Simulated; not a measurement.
# Ga2Ti2Fe4, r2SCAN0: a self-consistent calculation at fixed positions

Program: an electronic-structure code (development build), plane waves with its own PAW datasets. The cell is strained, with displaced atoms. It was generated, and needn't be a real material.

## Input

Lengths are in Å, energies in eV and positions fractional. Keys for the starting density, mixing and convergence are left out.

```yaml
crystal:
  lattice:
    - [-2.868483, 0.024501, 2.945749]
    - [2.884937, 0.013889, 2.962202]
    - [-0.010612, 5.820075, 0.03839]
  atoms:
    - { symbol: Ga, position: [0.981005, 0.997263, 0.021187] }
    - { symbol: Ga, position: [0.509708, 0.509973, 0.484375] }
    - { symbol: Ti, position: [0.991333, 0.030649, 0.484878] }
    - { symbol: Ti, position: [0.462094, 0.499157, 0.021267] }
    - { symbol: Fe, position: [0.021898, 0.499703, 0.266568] }
    - { symbol: Fe, position: [0.495651, 0.030523, 0.748115] }
    - { symbol: Fe, position: [0.010415, 0.508799, 0.739992] }
    - { symbol: Fe, position: [0.504876, 0.986785, 0.237942] }
kpoints:
  mp_grid: { grid: [3, 3, 2], shift: [0, 0, 0] }
magnetization:
  spin_polarized: false
scf:
  occupations: { method: fermi_dirac, width: 0.0224 }
hamiltonian:
  pseudopotentials: { kind: paw }
  xc: r2scan0
basis:
  ecutwfc: 500
```

## Result

The hybrid ran on the mesh above. Its free energy and density were then corrected to a 5×4×3 mesh, by adding the change that an r2SCAN run showed between the two meshes.

- Free energy: -30514.5357 eV per cell, -3814.3170 eV per atom (its zero depends on the PAW datasets)
- Valence electrons: 114
- k-points at the start of the run: 10
- Spin: not polarised

Electrons near each atom are the smooth valence density's integral over a sphere (radii in Å: Ga 1.40, Ti 1.40, Fe 1.40). The spheres may overlap, only waves up to 11 Å⁻¹ are summed, and the values aren't ionic charges.

| Atom | Electrons |
|---|---|
| Ga 1 | 12.58 |
| Ga 2 | 12.64 |
| Ti 3 | 11.30 |
| Ti 4 | 11.28 |
| Fe 5 | 16.36 |
| Fe 6 | 15.95 |
| Fe 7 | 15.98 |
| Fe 8 | 16.29 |

Long-wave Fourier components of the smooth valence density, as the integral over the cell of the density times exp(-iG·r), in electrons:

| h k l | d, Å | Re | Im |
|---|---|---|---|
| 0 0 1 | 5.820 | -1.60 | -4.97 |
| 0 1 0 | 4.133 | -0.43 | -1.70 |
| 1 0 0 | 4.110 | 0.05 | -2.43 |
| 0 1 1 | 3.380 | 9.15 | 0.92 |
| 1 0 1 | 3.376 | 0.68 | -1.45 |
| 0 1 -1 | 3.360 | 3.85 | 1.29 |
| 1 0 -1 | 3.339 | 1.01 | -1.53 |
| 1 1 0 | 2.954 | -13.4 | 5.08 |
| 0 0 2 | 2.910 | -13.5 | -2.22 |
| 1 -1 0 | 2.877 | -13.2 | 4.82 |
| 1 1 1 | 2.648 | -1.09 | 1.06 |
| 1 1 -1 | 2.620 | 2.83 | 7.62 |
| 1 -1 1 | 2.583 | 6.29 | -2.62 |
| 1 -1 -1 | 2.575 | -4.29 | 4.00 |

This state isn't known to be the ground state. Spin polarisation was switched off, and a magnetic state may lie much lower.
